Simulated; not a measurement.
# Na3F3O3Mo, a composed functional: a self-consistent calculation at fixed positions

Program: an electronic-structure code (development build), plane waves with its own PAW datasets. The cell matches entry 1532726 of the Crystallography Open Database, at 0.972 times its volume per atom.

## Input

Lengths are in Å, energies in eV and positions fractional. Keys for the starting density, mixing and convergence are left out.

```yaml
crystal:
  lattice:
    - [0.0, -3.183544, 4.579932]
    - [2.689976, -1.702641, -4.579932]
    - [5.782715, 0.0, 0.0]
  atoms:
    - { symbol: Na, position: [0.2275, 0.455, 0.3175] }
    - { symbol: F, position: [0.8246, 0.9566, 0.6908] }
    - { symbol: F, position: [0.3526, 0.1772, 0.6908] }
    - { symbol: F, position: [0.132, 0.4846, 0.6908] }
    - { symbol: O, position: [0.2542, 0.1548, 0.1533] }
    - { symbol: O, position: [0.6919, 0.9461, 0.1533] }
    - { symbol: O, position: [0.9006, 0.5925, 0.1533] }
    - { symbol: Mo, position: [0.0, 0.0, 0.0] }
    - { symbol: Na, position: [0.7349, 0.4698, 0.7953] }
    - { symbol: Na, position: [0.51, 0.02, 0.47] }
kpoints:
  mp_grid: { grid: [4, 5, 4], shift: [0.0, 0.5, 0.0] }
magnetization:
  spin_polarized: false
scf:
  occupations: { method: gaussian, width: 0.1984 }
  lower_state_search: "off"
hamiltonian:
  pseudopotentials: { kind: paw }
  xc: { exchange: rpw86, correlation: pbe }
basis:
  ecutwfc: 420
```

## Result

- Free energy: -13657.3024 eV per cell, -1365.7302 eV per atom (its zero depends on the PAW datasets)
- Energy extrapolated to zero smearing: -13657.3024 eV per cell
- Valence electrons: 80
- k-points at the start of the run: 42
- Spin: not polarised

Electrons near each atom are the smooth valence density's integral over a sphere (radii in Å: Na 1.40, F 0.96, O 0.95, Mo 1.40). The spheres may overlap, only waves up to 11 Å⁻¹ are summed, and the values aren't ionic charges.

| Atom | Electrons |
|---|---|
| Na 1 | 8.43 |
| F 2 | 6.74 |
| F 3 | 6.74 |
| F 4 | 6.74 |
| O 5 | 5.76 |
| O 6 | 5.76 |
| O 7 | 5.76 |
| Mo 8 | 14.22 |
| Na 9 | 8.40 |
| Na 10 | 8.46 |

Long-wave Fourier components of the smooth valence density, as its integral over the cell times exp(-iG·r), in electrons:

| h k l | d, Å | Re | Im |
|---|---|---|---|
| 0 0 1 | 4.803 | 4.13 | 3.46 |
| 0 1 1 | 4.580 | 8.56 | 0.79 |
| 1 -1 0 | 4.580 | 8.56 | 0.79 |
| 1 0 0 | 4.580 | 8.56 | -0.79 |
| 0 1 0 | 4.012 | 8.43 | -8.56 |
| 1 0 1 | 4.012 | 8.43 | 8.56 |
| 1 -1 -1 | 4.012 | 8.43 | -8.56 |
| 1 0 -1 | 2.888 | 20.1 | 5.91 |
| 1 -1 1 | 2.888 | 20.1 | -5.91 |
| 0 1 2 | 2.888 | 20.1 | -5.91 |
| 1 -2 -1 | 2.789 | 14.7 | -1.92 |
| 2 -1 0 | 2.789 | 14.7 | 1.92 |
| 1 1 1 | 2.789 | 14.7 | -1.92 |
| 0 1 -1 | 2.475 | -1.28 | 4.46 |

This state isn't known to be the ground state.
